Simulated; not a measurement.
# PrAs, r2SCAN: a self-consistent calculation at fixed positions

Program: an electronic-structure code (development build), plane waves with its own PAW datasets. The cell is a known structure type with other elements put in, at an estimated volume. It was generated, and needn't be a real material.

## Input

Lengths are in Å, energies in eV and positions fractional. Keys for the starting density, mixing and convergence are left out.

```yaml
crystal:
  lattice:
    - [0.0, 2.981747, 2.981747]
    - [2.981747, 0.0, 2.981747]
    - [2.981747, 2.981747, 0.0]
  atoms:
    - { symbol: Pr, position: [0.0, 0.0, 0.0] }
    - { symbol: As, position: [0.5, 0.5, 0.5] }
kpoints:
  mp_grid: { grid: [5, 5, 5], shift: [0.0, 0.0, 0.0] }
magnetization:
  spin_polarized: false
scf:
  occupations: { method: gaussian, width: 0.0628 }
  lower_state_search: standard
hamiltonian:
  pseudopotentials: { kind: paw }
  xc: r2scan
basis:
  ecutwfc: 500
```

## Result

- Free energy: -11815.2304 eV per cell, -5907.6152 eV per atom (its zero depends on the PAW datasets)
- Energy extrapolated to zero smearing: -11815.2227 eV per cell
- Valence electrons: 28
- k-points at the start of the run: 10
- Spin: not polarised

Electrons near each atom are the smooth valence density's integral over a sphere (radii in Å: Pr 1.40, As 1.40). The spheres may overlap, only waves up to 11 Å⁻¹ are summed, and the values aren't ionic charges.

| Atom | Electrons |
|---|---|
| Pr 1 | 10.37 |
| As 2 | 14.28 |

Long-wave Fourier components of the smooth valence density, as its integral over the cell times exp(-iG·r), in electrons:

| h k l | d, Å | Re | Im |
|---|---|---|---|
| 0 0 1 | 3.443 | -4.42 | 0.00 |
| 0 1 0 | 3.443 | -4.42 | 0.00 |
| 1 0 0 | 3.443 | -4.42 | 0.00 |
| 1 1 1 | 3.443 | -4.42 | 0.00 |
| 0 1 1 | 2.982 | 15.6 | 0.00 |
| 1 0 1 | 2.982 | 15.6 | 0.00 |
| 1 1 0 | 2.982 | 15.6 | 0.00 |
| 0 1 -1 | 2.108 | 10.3 | 0.00 |
| 1 0 -1 | 2.108 | 10.3 | 0.00 |
| 1 1 2 | 2.108 | 10.3 | 0.00 |
| 1 -1 0 | 2.108 | 10.3 | 0.00 |
| 1 2 1 | 2.108 | 10.3 | 0.00 |
| 2 1 1 | 2.108 | 10.3 | 0.00 |
| 1 1 -1 | 1.798 | -4.64 | 0.00 |

This state isn't known to be the ground state.
